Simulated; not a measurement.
# K2SeY6, r2SCAN: a self-consistent calculation at fixed positions

Program: an electronic-structure code (development build), plane waves with its own PAW datasets. The cell is a known structure type with other elements put in, at an estimated volume. It was generated, and needn't be a real material.

## Input

Lengths are in Å, energies in eV and positions fractional. Keys for the starting density, mixing and convergence are left out.

```yaml
crystal:
  lattice:
    - [0.0, 5.001322, 5.001322]
    - [5.001322, 0.0, 5.001322]
    - [5.001322, 5.001322, 0.0]
  atoms:
    - { symbol: K, position: [0.25, 0.25, 0.25] }
    - { symbol: K, position: [0.75, 0.75, 0.75] }
    - { symbol: Se, position: [0.0, 0.0, 0.0] }
    - { symbol: "Y", position: [0.755, 0.245, 0.245] }
    - { symbol: "Y", position: [0.245, 0.755, 0.245] }
    - { symbol: "Y", position: [0.245, 0.755, 0.755] }
    - { symbol: "Y", position: [0.755, 0.245, 0.755] }
    - { symbol: "Y", position: [0.245, 0.245, 0.755] }
    - { symbol: "Y", position: [0.755, 0.755, 0.245] }
kpoints:
  mp_grid: { grid: [3, 3, 3], shift: [0.0, 0.0, 0.0] }
magnetization:
  spin_polarized: false
scf:
  occupations: { method: fermi_dirac }
  lower_state_search: "off"
hamiltonian:
  pseudopotentials: { kind: paw }
  xc: r2scan
basis:
  ecutwfc: 500
```

## Result

- Free energy: -31716.4510 eV per cell, -3524.0501 eV per atom (its zero depends on the PAW datasets)
- Energy extrapolated to zero smearing: -31716.2704 eV per cell
- Valence electrons: 100
- k-points at the start of the run: 4
- Spin: not polarised

Electrons near each atom are the smooth valence density's integral over a sphere (radii in Å: K 1.40, Se 1.40, Y 1.40). The spheres may overlap, only waves up to 11 Å⁻¹ are summed, and the values aren't ionic charges.

| Atom | Electrons |
|---|---|
| K 1 | 8.00 |
| K 2 | 8.00 |
| Se 3 | 16.13 |
| Y 4 | 9.05 |
| Y 5 | 9.05 |
| Y 6 | 9.05 |
| Y 7 | 9.05 |
| Y 8 | 9.05 |
| Y 9 | 9.05 |

Long-wave Fourier components of the smooth valence density, as its integral over the cell times exp(-iG·r), in electrons:

| h k l | d, Å | Re | Im |
|---|---|---|---|
| 0 0 1 | 5.775 | 16.0 | 0.00 |
| 0 1 0 | 5.775 | 16.0 | 0.00 |
| 1 0 0 | 5.775 | 16.0 | 0.00 |
| 1 1 1 | 5.775 | 16.0 | 0.00 |
| 0 1 1 | 5.001 | 16.0 | 0.00 |
| 1 0 1 | 5.001 | 16.0 | 0.00 |
| 1 1 0 | 5.001 | 16.0 | 0.00 |
| 0 1 -1 | 3.537 | 11.3 | 0.00 |
| 1 0 -1 | 3.537 | 11.3 | 0.00 |
| 1 1 2 | 3.537 | 11.3 | 0.00 |
| 1 -1 0 | 3.537 | 11.3 | 0.00 |
| 1 2 1 | 3.537 | 11.3 | 0.00 |
| 2 1 1 | 3.537 | 11.3 | 0.00 |
| 0 1 2 | 3.016 | 10.5 | 0.00 |

This state isn't known to be the ground state.
